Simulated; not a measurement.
# Tm4InGe4Ni2, PBE: a self-consistent calculation at fixed positions

Program: an electronic-structure code (development build), plane waves with its own PAW datasets. The cell matches entry 4332550 of the Crystallography Open Database, at 1.034 times its volume per atom.

## Input

Lengths are in Å, energies in eV and positions fractional. Keys for the starting density, mixing and convergence are left out.

```yaml
crystal:
  lattice:
    - [0.0, 4.221533, 0.0]
    - [7.712056, -2.110766, 0.0]
    - [2.23279, 0.0, -6.65959]
  atoms:
    - { symbol: Tm, position: [0.4094, 0.8188, 0.38885] }
    - { symbol: Tm, position: [0.5906, 0.1812, 0.61115] }
    - { symbol: Tm, position: [0.3447, 0.6894, 0.93666] }
    - { symbol: Tm, position: [0.6553, 0.3106, 0.06334] }
    - { symbol: In, position: [0.0, 0.0, 0.0] }
    - { symbol: Ge, position: [0.20088, 0.40176, 0.7371] }
    - { symbol: Ge, position: [0.79912, 0.59824, 0.2629] }
    - { symbol: Ge, position: [0.06519, 0.13038, 0.33771] }
    - { symbol: Ge, position: [0.93481, 0.86962, 0.66229] }
    - { symbol: Ni, position: [0.21809, 0.43618, 0.3616] }
    - { symbol: Ni, position: [0.78191, 0.56382, 0.6384] }
kpoints:
  mp_grid: { grid: [5, 3, 3], shift: [0.5, 0.0, 0.5] }
magnetization:
  spin_polarized: false
scf:
  occupations: { method: fermi_dirac }
  lower_state_search: "off"
hamiltonian:
  pseudopotentials: { kind: paw }
  xc: pbe
basis:
  ecutwfc: 420
```

## Result

- Free energy: -86110.2479 eV per cell, -7828.2044 eV per atom (its zero depends on the PAW datasets)
- Energy extrapolated to zero smearing: -86109.4742 eV per cell
- Valence electrons: 197
- k-points at the start of the run: 23
- Spin: not polarised

Electrons near each atom are the smooth valence density's integral over a sphere (radii in Å: Tm 1.40, In 1.40, Ge 1.40, Ni 1.38). The spheres may overlap, only waves up to 11 Å⁻¹ are summed, and the values aren't ionic charges.

| Atom | Electrons |
|---|---|
| Tm 1 | 20.93 |
| Tm 2 | 20.93 |
| Tm 3 | 20.92 |
| Tm 4 | 20.92 |
| In 5 | 11.49 |
| Ge 6 | 13.14 |
| Ge 7 | 13.14 |
| Ge 8 | 13.21 |
| Ge 9 | 13.21 |
| Ni 10 | 17.74 |
| Ni 11 | 17.74 |

Long-wave Fourier components of the smooth valence density, as its integral over the cell times exp(-iG·r), in electrons:

| h k l | d, Å | Re | Im |
|---|---|---|---|
| 0 1 0 | 7.312 | -21.2 | 0.00 |
| 0 0 1 | 6.660 | -19.4 | 0.00 |
| 0 1 1 | 5.955 | -5.53 | 0.00 |
| 0 1 -1 | 4.291 | -1.15 | 0.00 |
| 1 0 0 | 4.056 | -8.28 | 0.00 |
| 1 -1 0 | 4.056 | -8.27 | 0.00 |
| 0 2 1 | 3.746 | -6.09 | 0.00 |
| 0 2 0 | 3.656 | -12.9 | 0.00 |
| 1 0 1 | 3.608 | -11.3 | 0.00 |
| 1 -1 -1 | 3.608 | -11.3 | 0.00 |
| 0 1 2 | 3.476 | -13.1 | 0.00 |
| 1 0 -1 | 3.336 | 8.25 | 0.00 |
| 1 -1 1 | 3.336 | 8.25 | 0.00 |
| 0 0 2 | 3.330 | 2.93 | 0.00 |

This state isn't known to be the ground state.
